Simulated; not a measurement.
# Co2Nb2Sn2, PBE: a self-consistent calculation at fixed positions

Program: an electronic-structure code (development build), plane waves with its own PAW datasets. The cell is strained, with displaced atoms. It was generated, and needn't be a real material.

## Input

Lengths are in Å, energies in eV and positions fractional. Keys for the starting density, mixing and convergence are left out.

```yaml
crystal:
  lattice:
    - [-2.873057, 0.063749, 3.112728]
    - [3.014754, 0.013447, 3.254425]
    - [-0.050302, 5.966948, 0.077197]
  atoms:
    - { symbol: Co, position: [0.990074, 0.011193, 0.453394] }
    - { symbol: Co, position: [0.561008, 0.483878, 0.990903] }
    - { symbol: Nb, position: [0.04259, 0.5147, 0.243766] }
    - { symbol: Nb, position: [0.481532, 0.022205, 0.738239] }
    - { symbol: Sn, position: [0.012842, 0.925352, 0.955295] }
    - { symbol: Sn, position: [0.43151, 0.53977, 0.500943] }
kpoints:
  mp_grid: { grid: [4, 4, 3], shift: [0.0, 0.0, 0.0] }
magnetization:
  spin_polarized: false
scf:
  occupations: { method: fermi_dirac }
  lower_state_search: "off"
hamiltonian:
  pseudopotentials: { kind: paw }
  xc: pbe
basis:
  ecutwfc: 420
```

## Result

- Free energy: -31399.4041 eV per cell, -5233.2340 eV per atom (its zero depends on the PAW datasets)
- Energy extrapolated to zero smearing: -31399.3262 eV per cell
- Valence electrons: 88
- k-points at the start of the run: 26
- Spin: not polarised

Electrons near each atom are the smooth valence density's integral over a sphere (radii in Å: Co 1.39, Nb 1.40, Sn 1.40). The spheres may overlap, only waves up to 11 Å⁻¹ are summed, and the values aren't ionic charges.

| Atom | Electrons |
|---|---|
| Co 1 | 16.66 |
| Co 2 | 16.62 |
| Nb 3 | 11.81 |
| Nb 4 | 11.70 |
| Sn 5 | 12.70 |
| Sn 6 | 12.77 |

Long-wave Fourier components of the smooth valence density, as the integral over the cell of the density times exp(-iG·r), in electrons:

| h k l | d, Å | Re | Im |
|---|---|---|---|
| 0 0 1 | 5.965 | -0.20 | -0.29 |
| 0 1 0 | 4.423 | -0.80 | 4.48 |
| 1 0 0 | 4.222 | 1.64 | -2.36 |
| 0 1 1 | 3.560 | -9.93 | 14.8 |
| 0 1 -1 | 3.545 | -10.9 | -12.0 |
| 1 0 1 | 3.495 | -8.48 | -10.2 |
| 1 0 -1 | 3.398 | -6.51 | 24.4 |
| 1 1 0 | 3.180 | 27.7 | 3.82 |
| 0 0 2 | 2.982 | 24.4 | 11.1 |
| 1 -1 0 | 2.941 | 23.4 | -3.87 |
| 1 1 1 | 2.837 | 1.08 | -3.02 |
| 1 1 -1 | 2.777 | -2.01 | -0.62 |
| 1 -1 1 | 2.657 | 4.01 | -16.0 |
| 1 -1 -1 | 2.619 | -4.50 | -14.0 |

This state isn't known to be the ground state. Spin polarisation was switched off, and a magnetic state may lie much lower.
